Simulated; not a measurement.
# Mn2Sb2, PBE +U: a self-consistent calculation at fixed positions

Program: an electronic-structure code (development build), plane waves with its own PAW datasets. The cell is a known structure type with other elements put in, at an estimated volume. It was generated, and needn't be a real material.

## Input

Lengths are in Å, energies in eV and positions fractional. Keys for the starting density, mixing and convergence are left out.

```yaml
crystal:
  lattice:
    - [5.70188615, 2.85094308, 2.85094308]
    - [2.85094308, 5.70188615, 2.85094308]
    - [2.85094308, 2.85094308, 5.70188615]
  atoms:
    - { symbol: Mn, position: [0.0, 0.0, 0.0], spin: 4.0 }
    - { symbol: Mn, position: [0.5, 0.5, 0.5], spin: 4.0 }
    - { symbol: Sb, position: [0.25, 0.25, 0.25] }
    - { symbol: Sb, position: [0.75, 0.75, 0.75] }
kpoints:
  mp_grid: { grid: [5, 5, 5], shift: [0.5, 0.5, 0.5] }
magnetization:
  spin_polarized: true
scf:
  occupations: { method: gaussian, width: 0.0109 }
hamiltonian:
  pseudopotentials: { kind: paw }
  xc: pbe
  hubbard:
    projectors: all-electron-ortho-atomic
    sites: [{ species: Mn, l: d, u_eff: 6.45 }]
basis:
  ecutwfc: 420
```

## Result

- Free energy: -20762.4922 eV per cell, -5190.6231 eV per atom (its zero depends on the PAW datasets)
- Energy extrapolated to zero smearing: -20762.4921 eV per cell
- Valence electrons: 60
- k-points at the start of the run: 19
- Spin: collinear
- Total spin moment of the cell: about 8.7 μB

Electrons near each atom are the smooth valence density's integral over a sphere (radii in Å: Mn 1.40, Sb 1.40). The spheres may overlap, only waves up to 11 Å⁻¹ are summed, and the values aren't ionic charges. The spin moments are the program's own, from other spheres that don't overlap.

| Atom | Electrons | Spin moment, μB |
|---|---|---|
| Mn 1 | 13.90 | 4.53 |
| Mn 2 | 13.90 | 4.53 |
| Sb 3 | 13.21 | -0.23 |
| Sb 4 | 13.21 | -0.23 |

Long-wave Fourier components of the smooth valence density, as its integral over the cell times exp(-iG·r), in electrons:

| h k l | d, Å | Re | Im |
|---|---|---|---|
| 2 2 2 | 3.292 | 2.46 | 0.00 |
| 0 1 1 | 3.292 | 2.47 | 0.00 |
| 1 0 1 | 3.292 | 2.47 | 0.00 |
| 1 1 0 | 3.292 | 2.47 | 0.00 |
| 1 1 2 | 2.851 | 36.8 | 0.00 |
| 1 2 1 | 2.851 | 36.8 | 0.00 |
| 2 1 1 | 2.851 | 36.8 | 0.00 |
| 2 3 3 | 2.016 | 26.9 | 0.00 |
| 3 2 3 | 2.016 | 26.9 | 0.00 |
| 3 3 2 | 2.016 | 26.9 | 0.00 |
| 0 1 -1 | 2.016 | 26.9 | 0.00 |
| 1 0 -1 | 2.016 | 26.9 | 0.00 |
| 1 -1 0 | 2.016 | 26.9 | 0.00 |
| 3 3 4 | 1.719 | 3.21 | 0.00 |

This state isn't known to be the ground state.
